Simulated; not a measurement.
# Yb2Au2Bi2, PBE: a self-consistent calculation at fixed positions

Program: an electronic-structure code (development build), plane waves with its own PAW datasets. The cell is a known structure type with other elements put in, then strained and with its atoms displaced. It was generated, and needn't be a real material.

## Input

Lengths are in Å, energies in eV and positions fractional. Keys for the starting density, mixing and convergence are left out.

```yaml
crystal:
  lattice:
    - [4.673564, 0.157661, 0.134808]
    - [-2.200244, 3.988292, 0.005693]
    - [0.242091, 0.151577, 8.357041]
  atoms:
    - { symbol: Yb, position: [0.036109, 0.026421, 0.240806] }
    - { symbol: Yb, position: [0.96872, 0.994921, 0.702894] }
    - { symbol: Au, position: [0.288548, 0.562932, 0.066406] }
    - { symbol: Au, position: [0.635509, 0.37414, 0.553056] }
    - { symbol: Bi, position: [0.433295, 0.686191, 0.474866] }
    - { symbol: Bi, position: [0.712481, 0.333943, 0.973672] }
kpoints:
  mp_grid: { grid: [4, 5, 2], shift: [0.5, 0.0, 0.0] }
magnetization:
  spin_polarized: false
scf:
  occupations: { method: fermi_dirac }
  lower_state_search: "off"
hamiltonian:
  pseudopotentials: { kind: paw }
  xc: pbe
basis:
  ecutwfc: 420
```

## Result

- Free energy: -78681.2715 eV per cell, -13113.5453 eV per atom (its zero depends on the PAW datasets)
- Energy extrapolated to zero smearing: -78681.1815 eV per cell
- Valence electrons: 116
- k-points at the start of the run: 20
- Spin: not polarised

Electrons near each atom are the smooth valence density's integral over a sphere (radii in Å: Yb 1.40, Au 1.40, Bi 1.40). The spheres may overlap, only waves up to 11 Å⁻¹ are summed, and the values aren't ionic charges.

| Atom | Electrons |
|---|---|
| Yb 1 | 22.11 |
| Yb 2 | 22.07 |
| Au 3 | 18.03 |
| Au 4 | 18.38 |
| Bi 5 | 13.48 |
| Bi 6 | 13.02 |

Long-wave Fourier components of the smooth valence density, as its integral over the cell times exp(-iG·r), in electrons:

| h k l | d, Å | Re | Im |
|---|---|---|---|
| 0 0 1 | 8.343 | -5.81 | -2.24 |
| 0 0 2 | 4.171 | 6.18 | -26.3 |
| 1 0 0 | 4.161 | 12.4 | 2.18 |
| 0 1 0 | 4.059 | 5.00 | -6.64 |
| 1 -1 0 | 3.931 | 26.6 | 4.98 |
| 1 0 1 | 3.828 | -10.9 | -11.5 |
| 0 1 1 | 3.698 | -3.30 | -2.12 |
| 1 0 -1 | 3.628 | 26.0 | -8.76 |
| 0 1 -1 | 3.603 | -12.1 | -4.44 |
| 1 -1 1 | 3.600 | -3.26 | 6.67 |
| 1 -1 -1 | 3.514 | -19.8 | 9.66 |
| 1 0 2 | 3.050 | -49.6 | -2.38 |
| 0 1 2 | 2.958 | -51.5 | -1.01 |
| 1 -1 2 | 2.907 | -34.3 | -11.2 |

This state isn't known to be the ground state.
